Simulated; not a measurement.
# Se2Si2Hf2, PBE: a self-consistent calculation at fixed positions

Program: an electronic-structure code (development build), plane waves with its own PAW datasets. The cell is a known structure type with other elements put in, then strained and with its atoms displaced. It was generated, and needn't be a real material.

## Input

Lengths are in Å, energies in eV and positions fractional. Keys for the starting density, mixing and convergence are left out.

```yaml
crystal:
  lattice:
    - [3.684783, 0.00258, -0.134075]
    - [0.00258, 3.590519, 0.030418]
    - [-0.297944, 0.067595, 8.378514]
  atoms:
    - { symbol: Se, position: [0.001438, 0.54562, 0.628111] }
    - { symbol: Se, position: [0.590328, 0.980082, 0.379396] }
    - { symbol: Si, position: [0.055167, 0.932342, 0.975593] }
    - { symbol: Si, position: [0.386168, 0.478724, 0.978523] }
    - { symbol: Hf, position: [0.021303, 0.495447, 0.264323] }
    - { symbol: Hf, position: [0.46868, 0.046158, 0.739388] }
kpoints:
  mp_grid: { grid: [5, 5, 2], shift: [0.0, 0.0, 0.5] }
magnetization:
  spin_polarized: false
scf:
  occupations: { method: fermi_dirac }
  lower_state_search: "off"
hamiltonian:
  pseudopotentials: { kind: paw }
  xc: pbe
basis:
  ecutwfc: 420
```

## Result

- Free energy: -43655.9615 eV per cell, -7275.9936 eV per atom (its zero depends on the PAW datasets)
- Energy extrapolated to zero smearing: -43655.9389 eV per cell
- Valence electrons: 92
- k-points at the start of the run: 25
- Spin: not polarised

Electrons near each atom are the smooth valence density's integral over a sphere (radii in Å: Se 1.40, Si 1.40, Hf 1.40). The spheres may overlap, only waves up to 11 Å⁻¹ are summed, and the values aren't ionic charges.

| Atom | Electrons |
|---|---|
| Se 1 | 15.26 |
| Se 2 | 15.24 |
| Si 3 | 3.85 |
| Si 4 | 3.86 |
| Hf 5 | 23.91 |
| Hf 6 | 24.14 |

Long-wave Fourier components of the smooth valence density, as its integral over the cell times exp(-iG·r), in electrons:

| h k l | d, Å | Re | Im |
|---|---|---|---|
| 0 0 1 | 8.361 | -18.4 | 1.55 |
| 0 0 2 | 4.181 | -36.5 | 2.17 |
| 1 0 0 | 3.678 | 2.37 | -1.75 |
| 0 1 0 | 3.590 | -0.45 | -0.67 |
| 1 0 -1 | 3.459 | -7.08 | 16.0 |
| 0 1 1 | 3.319 | 3.09 | 17.6 |
| 1 0 1 | 3.281 | 4.60 | -26.4 |
| 0 1 -1 | 3.279 | -3.57 | -22.5 |
| 1 0 -2 | 2.865 | 4.86 | 19.1 |
| 0 0 3 | 2.787 | 23.5 | -0.54 |
| 0 1 2 | 2.746 | 2.42 | 20.4 |
| 0 1 -2 | 2.702 | 0.33 | -9.69 |
| 1 0 2 | 2.668 | -6.11 | -8.83 |
| 1 1 0 | 2.572 | -47.9 | 10.6 |

This state isn't known to be the ground state.
